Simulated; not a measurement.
# Sr2F6Cl2W4S4, r2SCAN: a self-consistent calculation at fixed positions

Program: an electronic-structure code (development build), plane waves with its own PAW datasets. The cell is a stack of two films. It was generated, and needn't be a real material.

## Input

Lengths are in Å, energies in eV and positions fractional. Keys for the starting density, mixing and convergence are left out.

```yaml
crystal:
  lattice:
    - [3.776578, -0.013434, -0.018105]
    - [0.013434, -3.961939, 0.075273]
    - [-0.092316, -0.383818, 21.024946]
  atoms:
    - { symbol: Sr, position: [0.893537, 0.724416, 0.286548] }
    - { symbol: Sr, position: [0.365608, 0.248834, 0.129599] }
    - { symbol: F, position: [0.860632, 0.22323, 0.196411] }
    - { symbol: F, position: [0.350299, 0.738739, 0.214025] }
    - { symbol: Cl, position: [0.816796, 0.735327, 0.057003] }
    - { symbol: Cl, position: [0.389754, 0.199753, 0.342332] }
    - { symbol: W, position: [0.083787, 0.101677, 0.699607] }
    - { symbol: W, position: [0.13185, 0.256122, 0.965366] }
    - { symbol: W, position: [0.607648, 0.679444, 0.566556] }
    - { symbol: W, position: [0.685913, 0.716936, 0.84081] }
    - { symbol: F, position: [0.106402, 0.750699, 0.622677] }
    - { symbol: F, position: [0.140998, 0.683434, 0.902608] }
    - { symbol: F, position: [0.564199, 0.204152, 0.634919] }
    - { symbol: F, position: [0.629155, 0.25276, 0.896337] }
    - { symbol: S, position: [0.048583, 0.195379, 0.520121] }
    - { symbol: S, position: [0.079464, 0.205072, 0.804213] }
    - { symbol: S, position: [0.599809, 0.668871, 0.448328] }
    - { symbol: S, position: [0.643238, 0.722495, 0.724061] }
kpoints:
  mp_grid: { grid: [5, 5, 1], shift: [0.5, 0.0, 0.5] }
magnetization:
  spin_polarized: false
scf:
  occupations: { method: fermi_dirac }
  lower_state_search: "off"
hamiltonian:
  pseudopotentials: { kind: paw }
  xc: r2scan
basis:
  ecutwfc: 500
```

## Result

- Free energy: -59348.0271 eV per cell, -3297.1126 eV per atom (its zero depends on the PAW datasets)
- Energy extrapolated to zero smearing: -59347.8025 eV per cell
- Valence electrons: 156
- k-points at the start of the run: 13
- Spin: not polarised

Electrons near each atom are the smooth valence density's integral over a sphere (radii in Å: Sr 1.40, F 0.96, Cl 1.28, W 1.40, S 1.32). The spheres may overlap, only waves up to 11 Å⁻¹ are summed, and the values aren't ionic charges.

| Atom | Electrons |
|---|---|
| Sr 1 | 8.02 |
| Sr 2 | 8.05 |
| F 3 | 6.76 |
| F 4 | 6.75 |
| Cl 5 | 6.22 |
| Cl 6 | 6.27 |
| W 7 | 12.43 |
| W 8 | 11.98 |
| W 9 | 11.90 |
| W 10 | 12.19 |
| F 11 | 6.77 |
| F 12 | 6.77 |
| F 13 | 6.73 |
| F 14 | 6.75 |
| S 15 | 5.08 |
| S 16 | 5.58 |
| S 17 | 5.06 |
| S 18 | 5.58 |

Long-wave Fourier components of the smooth valence density, as its integral over the cell times exp(-iG·r), in electrons:

| h k l | d, Å | Re | Im |
|---|---|---|---|
| 0 0 1 | 21.013 | 6.21 | 23.6 |
| 0 0 2 | 10.507 | -9.59 | -7.48 |
| 0 0 3 | 7.004 | -2.24 | 28.5 |
| 0 0 4 | 5.253 | -11.0 | 5.71 |
| 0 0 5 | 4.203 | -4.08 | -0.91 |
| 0 1 0 | 3.960 | 1.05 | 2.05 |
| 0 1 1 | 3.918 | -5.56 | -7.53 |
| 0 1 -1 | 3.865 | -0.80 | -15.4 |
| 1 0 0 | 3.776 | 3.02 | 3.37 |
| 0 1 2 | 3.752 | -12.3 | -10.0 |
| 1 0 -1 | 3.723 | 13.2 | -9.11 |
| 1 0 1 | 3.711 | 4.95 | -0.33 |
| 0 1 -2 | 3.661 | -7.42 | 4.17 |
| 1 0 -2 | 3.564 | 0.48 | -2.39 |

This state isn't known to be the ground state.
